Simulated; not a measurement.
# FeSnCu2S4, PBE: a self-consistent calculation at fixed positions

Program: an electronic-structure code (development build), plane waves with its own PAW datasets. The cell is strained, with displaced atoms. It was generated, and needn't be a real material. It carries a charge of -2 e.

## Input

Lengths are in Å, energies in eV and positions fractional. Keys for the starting density, mixing and convergence are left out.

```yaml
crystal:
  lattice:
    - [0.001439, 5.386916, 0.027765]
    - [5.637583, 0.001439, -0.115731]
    - [2.933175, 2.666908, -5.534491]
  atoms:
    - { symbol: Fe, position: [0.996882, 0.998303, 0.004831] }
    - { symbol: Sn, position: [0.506196, 0.49243, 0.996705] }
    - { symbol: Cu, position: [0.247658, 0.739004, 0.500124] }
    - { symbol: Cu, position: [0.723193, 0.255677, 0.494789] }
    - { symbol: S, position: [0.380904, 0.39042, 0.73543] }
    - { symbol: S, position: [0.600934, 0.097424, 0.254219] }
    - { symbol: S, position: [0.909309, 0.88432, 0.742083] }
    - { symbol: S, position: [0.111845, 0.613871, 0.25999] }
kpoints:
  mp_grid: { grid: [4, 4, 4], shift: [0.5, 0.5, 0.5] }
magnetization:
  spin_polarized: false
scf:
  occupations: { method: fermi_dirac }
  lower_state_search: "off"
hamiltonian:
  pseudopotentials: { kind: paw }
  xc: pbe
total_charge: -2
basis:
  ecutwfc: 420
```

## Result

- Free energy: -27347.2367 eV per cell, -3418.4046 eV per atom (its zero depends on the PAW datasets)
- Energy extrapolated to zero smearing: -27347.0823 eV per cell
- Valence electrons: 94
- k-points at the start of the run: 32
- Spin: not polarised

Electrons near each atom are the smooth valence density's integral over a sphere (radii in Å: Fe 1.40, Sn 1.40, Cu 1.40, S 1.32). The spheres may overlap, only waves up to 11 Å⁻¹ are summed, and the values aren't ionic charges.

| Atom | Electrons |
|---|---|
| Fe 1 | 15.66 |
| Sn 2 | 12.55 |
| Cu 3 | 18.88 |
| Cu 4 | 18.60 |
| S 5 | 5.58 |
| S 6 | 5.60 |
| S 7 | 5.49 |
| S 8 | 5.51 |

Long-wave Fourier components of the smooth valence density, as the integral over the cell of the density times exp(-iG·r), in electrons:

| h k l | d, Å | Re | Im |
|---|---|---|---|
| 0 0 1 | 5.487 | -10.0 | -0.76 |
| 0 1 1 | 5.098 | 4.69 | -1.36 |
| 0 1 0 | 4.930 | 1.39 | 0.11 |
| 1 0 0 | 4.855 | 0.71 | -0.40 |
| 1 0 1 | 4.816 | 6.51 | 1.33 |
| 1 1 1 | 3.895 | -9.18 | -1.28 |
| 1 -1 0 | 3.892 | -9.08 | -3.44 |
| 1 -1 -1 | 3.229 | 49.9 | -10.5 |
| 1 1 2 | 3.208 | 50.6 | -7.36 |
| 1 1 0 | 3.145 | 49.6 | 14.7 |
| 0 1 2 | 3.127 | 2.41 | -1.63 |
| 1 -1 1 | 3.122 | 49.5 | 13.1 |
| 1 0 -1 | 3.041 | 4.90 | 0.94 |
| 1 0 2 | 3.012 | -0.04 | -0.12 |

This state isn't known to be the ground state. Spin polarisation was switched off, and a magnetic state may lie much lower.
